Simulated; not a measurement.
# Cr2F4, BLYP: a self-consistent calculation at fixed positions

Program: an electronic-structure code (development build), plane waves with its own PAW datasets. The cell is a known structure type with other elements put in, at an estimated volume. It was generated, and needn't be a real material.

## Input

Lengths are in Å, energies in eV and positions fractional. Keys for the starting density, mixing and convergence are left out.

```yaml
crystal:
  lattice:
    - [2.416445, 4.83289, 2.416445]
    - [2.416445, 0.0, 2.416445]
    - [-2.416445, 0.0, 2.416445]
  atoms:
    - { symbol: Cr, position: [0.0, 0.0, 0.0], spin: 3.0 }
    - { symbol: Cr, position: [0.5, 0.0, 0.5], spin: 3.0 }
    - { symbol: F, position: [0.25, 0.25, 0.0] }
    - { symbol: F, position: [0.75, 0.25, 0.5] }
    - { symbol: F, position: [0.25, 0.75, 0.5] }
    - { symbol: F, position: [0.75, 0.75, 0.0] }
kpoints:
  mp_grid: { grid: [4, 6, 5], shift: [0.5, 0.0, 0.0] }
magnetization:
  spin_polarized: true
scf:
  occupations: { method: fermi_dirac }
hamiltonian:
  pseudopotentials: { kind: paw }
  xc: blyp
basis:
  ecutwfc: 420
```

## Result

- Free energy: -10012.5996 eV per cell, -1668.7666 eV per atom (its zero depends on the PAW datasets)
- Energy extrapolated to zero smearing: -10012.5161 eV per cell
- Valence electrons: 56
- k-points at the start of the run: 36
- Spin: collinear
- Total spin moment of the cell: about 8.0 μB

Electrons near each atom are the smooth valence density's integral over a sphere (radii in Å: Cr 1.40, F 0.96). The spheres may overlap, only waves up to 11 Å⁻¹ are summed, and the values aren't ionic charges. The spin moments are the program's own, from other spheres that don't overlap.

| Atom | Electrons | Spin moment, μB |
|---|---|---|
| Cr 1 | 13.57 | 3.25 |
| Cr 2 | 13.57 | 3.25 |
| F 3 | 6.82 | 0.08 |
| F 4 | 6.82 | 0.08 |
| F 5 | 6.82 | 0.08 |
| F 6 | 6.82 | 0.08 |

Long-wave Fourier components of the smooth valence density, as its integral over the cell times exp(-iG·r), in electrons:

| h k l | d, Å | Re | Im |
|---|---|---|---|
| 2 1 0 | 2.790 | 18.0 | 0.00 |
| 0 1 0 | 2.790 | 18.0 | 0.00 |
| 1 0 1 | 2.790 | 18.0 | 0.00 |
| 1 0 -1 | 2.790 | 18.0 | 0.00 |
| 1 1 1 | 2.416 | -2.96 | 0.00 |
| 1 1 -1 | 2.416 | -2.96 | 0.00 |
| 2 0 0 | 2.416 | -2.96 | 0.00 |
| 3 1 1 | 1.709 | 24.4 | 0.00 |
| 3 1 -1 | 1.709 | 24.4 | 0.00 |
| 0 0 2 | 1.709 | 24.4 | 0.00 |
| 1 -1 1 | 1.709 | 24.4 | 0.00 |
| 1 -1 -1 | 1.709 | 24.4 | 0.00 |
| 2 2 0 | 1.709 | 24.4 | 0.00 |
| 0 1 2 | 1.457 | 8.72 | 0.00 |

This state isn't known to be the ground state.
